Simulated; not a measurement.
# P6Sr6, revPBE: a self-consistent calculation at fixed positions

Program: an electronic-structure code (development build), plane waves with its own PAW datasets. The cell is a known structure type with other elements put in, at an estimated volume, with no exact symmetry. It was generated, and needn't be a real material.

## Input

Lengths are in Å, energies in eV and positions fractional. Keys for the starting density, mixing and convergence are left out.

```yaml
crystal:
  lattice:
    - [4.03056417, 7.1104106, 0.02558317]
    - [-3.96352324, 7.07170441, 0.02343839]
    - [0.00160809, 0.02123053, 6.1409756]
  atoms:
    - { symbol: P, position: [0.339379, 0.323321, 0.214865] }
    - { symbol: P, position: [0.324921, 0.329663, 0.828624] }
    - { symbol: P, position: [0.653018, 0.662176, 0.200217] }
    - { symbol: P, position: [0.677014, 0.671242, 0.79586] }
    - { symbol: P, position: [0.988084, 0.00833, 0.324398] }
    - { symbol: P, position: [0.01546, 0.003222, 0.688377] }
    - { symbol: Sr, position: [0.300884, 0.69234, 0.004522] }
    - { symbol: Sr, position: [0.716295, 0.974783, 0.001881] }
    - { symbol: Sr, position: [0.002715, 0.302042, 0.992664] }
    - { symbol: Sr, position: [0.631341, 0.365401, 0.475182] }
    - { symbol: Sr, position: [0.35501, 0.008193, 0.509358] }
    - { symbol: Sr, position: [0.993409, 0.618798, 0.522102] }
kpoints:
  mp_grid: { grid: [3, 3, 3], shift: [0.5, 0.5, 0.0] }
magnetization:
  spin_polarized: false
scf:
  occupations: { method: fermi_dirac }
  lower_state_search: "off"
hamiltonian:
  pseudopotentials: { kind: paw }
  xc: revpbe
basis:
  ecutwfc: 420
```

## Result

- Free energy: -25854.6630 eV per cell, -2154.5553 eV per atom (its zero depends on the PAW datasets)
- Energy extrapolated to zero smearing: -25854.6602 eV per cell
- Valence electrons: 90
- k-points at the start of the run: 14
- Spin: not polarised

Electrons near each atom are the smooth valence density's integral over a sphere (radii in Å: P 1.39, Sr 1.40). The spheres may overlap, only waves up to 11 Å⁻¹ are summed, and the values aren't ionic charges.

| Atom | Electrons |
|---|---|
| P 1 | 4.48 |
| P 2 | 4.48 |
| P 3 | 4.43 |
| P 4 | 4.45 |
| P 5 | 4.56 |
| P 6 | 4.57 |
| Sr 7 | 8.07 |
| Sr 8 | 8.07 |
| Sr 9 | 8.09 |
| Sr 10 | 8.05 |
| Sr 11 | 8.05 |
| Sr 12 | 8.04 |

Long-wave Fourier components of the smooth valence density, as its integral over the cell times exp(-iG·r), in electrons:

| h k l | d, Å | Re | Im |
|---|---|---|---|
| 1 1 0 | 7.091 | -1.26 | -1.12 |
| 1 0 0 | 6.992 | 1.48 | -0.22 |
| 0 1 0 | 6.935 | -0.38 | -0.31 |
| 0 0 1 | 6.141 | 2.11 | 0.14 |
| 1 1 1 | 4.658 | 0.41 | -1.63 |
| 1 1 -1 | 4.626 | -0.79 | 4.03 |
| 1 0 1 | 4.623 | 1.42 | 2.68 |
| 1 0 -1 | 4.605 | -0.79 | -2.87 |
| 0 1 1 | 4.604 | -1.67 | 2.16 |
| 0 1 -1 | 4.591 | 1.31 | 0.97 |
| 2 1 0 | 4.086 | -1.72 | -0.73 |
| 1 2 0 | 4.052 | -0.25 | -0.34 |
| 1 -1 0 | 3.997 | 2.05 | 0.38 |
| 2 2 0 | 3.545 | 3.12 | -0.30 |

This state isn't known to be the ground state.
